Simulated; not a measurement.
# Sr2Au4S4, PBE: a self-consistent calculation at fixed positions

Program: an electronic-structure code (development build), plane waves with its own PAW datasets. The cell is a known structure type with other elements put in, at an estimated volume. It was generated, and needn't be a real material.

## Input

Lengths are in Å, energies in eV and positions fractional. Keys for the starting density, mixing and convergence are left out.

```yaml
crystal:
  lattice:
    - [0.0, 6.342582, 0.0]
    - [6.342582, 0.0, 0.0]
    - [3.171291, 3.171291, -6.346433]
  atoms:
    - { symbol: Sr, position: [0.375, 0.625, 0.75] }
    - { symbol: Sr, position: [0.625, 0.375, 0.25] }
    - { symbol: Au, position: [0.0, 0.5, 0.5] }
    - { symbol: Au, position: [0.5, 0.0, 0.0] }
    - { symbol: Au, position: [0.0, 0.0, 0.5] }
    - { symbol: Au, position: [0.0, 0.0, 0.0] }
    - { symbol: S, position: [0.1303, 0.3803, 0.2394] }
    - { symbol: S, position: [0.3803, 0.1303, 0.7394] }
    - { symbol: S, position: [0.8697, 0.6197, 0.7606] }
    - { symbol: S, position: [0.6197, 0.8697, 0.2606] }
kpoints:
  mp_grid: { grid: [3, 3, 3], shift: [0.0, 0.0, 0.5] }
magnetization:
  spin_polarized: false
scf:
  occupations: { method: cold, width: 0.1556 }
  lower_state_search: "off"
hamiltonian:
  pseudopotentials: { kind: paw }
  xc: pbe
basis:
  ecutwfc: 420
```

## Result

- Free energy: -63303.0930 eV per cell, -6330.3093 eV per atom (its zero depends on the PAW datasets)
- Energy extrapolated to zero smearing: -63303.0930 eV per cell
- Valence electrons: 120
- k-points at the start of the run: 6
- Spin: not polarised

Electrons near each atom are the smooth valence density's integral over a sphere (radii in Å: Sr 1.40, Au 1.40, S 1.32). The spheres may overlap, only waves up to 11 Å⁻¹ are summed, and the values aren't ionic charges.

| Atom | Electrons |
|---|---|
| Sr 1 | 7.94 |
| Sr 2 | 7.94 |
| Au 3 | 17.96 |
| Au 4 | 17.96 |
| Au 5 | 17.96 |
| Au 6 | 17.96 |
| S 7 | 5.54 |
| S 8 | 5.54 |
| S 9 | 5.54 |
| S 10 | 5.54 |

Long-wave Fourier components of the smooth valence density, as its integral over the cell times exp(-iG·r), in electrons:

| h k l | d, Å | Re | Im |
|---|---|---|---|
| 0 1 0 | 5.674 | 21.8 | 0.00 |
| 0 1 1 | 5.674 | 21.8 | 0.00 |
| 1 0 0 | 5.674 | 21.8 | 0.00 |
| 1 0 1 | 5.674 | -21.8 | 0.00 |
| 1 1 0 | 3.663 | -2.54 | 0.00 |
| 1 1 2 | 3.663 | 2.54 | 0.00 |
| 1 -1 1 | 3.663 | 2.54 | 0.00 |
| 1 -1 -1 | 3.663 | -2.54 | 0.00 |
| 0 1 2 | 3.520 | 33.1 | 0.00 |
| 0 1 -1 | 3.520 | 33.1 | 0.00 |
| 1 0 2 | 3.520 | 33.1 | 0.00 |
| 1 0 -1 | 3.520 | -33.1 | 0.00 |
| 0 0 2 | 3.173 | 27.7 | 0.00 |
| 0 2 1 | 3.171 | 21.2 | 0.00 |

This state isn't known to be the ground state.
